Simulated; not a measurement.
# MgZnAg2, a composed functional: a self-consistent calculation at fixed positions

Program: an electronic-structure code (development build), plane waves with its own PAW datasets. The cell is a known structure type with other elements put in, at an estimated volume, with no exact symmetry. It was generated, and needn't be a real material.

## Input

Lengths are in Å, energies in eV and positions fractional. Keys for the starting density, mixing and convergence are left out.

```yaml
crystal:
  lattice:
    - [-0.01075495, 3.29626638, 3.26470995]
    - [3.3468846, -0.04458949, 3.29854448]
    - [3.3044548, 3.28767112, -0.00215969]
  atoms:
    - { symbol: Mg, position: [0.035398, 0.953389, 0.945563] }
    - { symbol: Zn, position: [0.593362, 0.475989, 0.449655] }
    - { symbol: Ag, position: [0.223488, 0.22796, 0.267947] }
    - { symbol: Ag, position: [0.752798, 0.825256, 0.706351] }
kpoints:
  mp_grid: { grid: [5, 5, 5], shift: [0.0, 0.0, 0.5] }
magnetization:
  spin_polarized: false
scf:
  occupations: { method: fermi_dirac, width: 0.1078 }
  lower_state_search: "off"
hamiltonian:
  pseudopotentials: { kind: paw }
  xc:
    exchange: { pbe: { weight: 1.0, kappa: 1.064, mu: 0.1821 } }
    correlation: { pbe: { weight: 1.0, beta: 0.0449 } }
basis:
  ecutwfc: 420
```

## Result

- Free energy: -20378.6312 eV per cell, -5094.6578 eV per atom (its zero depends on the PAW datasets)
- Energy extrapolated to zero smearing: -20378.6074 eV per cell
- Valence electrons: 60
- k-points at the start of the run: 63
- Spin: not polarised

Electrons near each atom are the smooth valence density's integral over a sphere (radii in Å: Mg 1.40, Zn 1.40, Ag 1.40). The spheres may overlap, only waves up to 11 Å⁻¹ are summed, and the values aren't ionic charges.

| Atom | Electrons |
|---|---|
| Mg 1 | 9.08 |
| Zn 2 | 11.28 |
| Ag 3 | 18.16 |
| Ag 4 | 18.14 |

Long-wave Fourier components of the smooth valence density, as its integral over the cell times exp(-iG·r), in electrons:

| h k l | d, Å | Re | Im |
|---|---|---|---|
| 0 1 0 | 3.868 | 6.83 | -0.63 |
| 1 0 0 | 3.815 | 2.43 | 3.71 |
| 0 0 1 | 3.802 | -7.25 | -0.76 |
| 1 1 1 | 3.799 | -8.18 | 4.34 |
| 0 1 1 | 3.331 | -12.9 | 10.8 |
| 1 0 1 | 3.314 | -10.7 | -5.65 |
| 1 1 0 | 3.283 | -9.29 | -0.93 |
| 1 -1 0 | 2.368 | 30.2 | -3.19 |
| 1 2 1 | 2.349 | 29.3 | 1.16 |
| 0 1 -1 | 2.345 | 30.5 | -5.84 |
| 1 1 2 | 2.331 | 31.5 | 7.04 |
| 1 0 -1 | 2.327 | 28.9 | -9.05 |
| 2 1 1 | 2.320 | 30.6 | -2.25 |
| 0 2 1 | 2.021 | -8.39 | 2.67 |

This state isn't known to be the ground state.
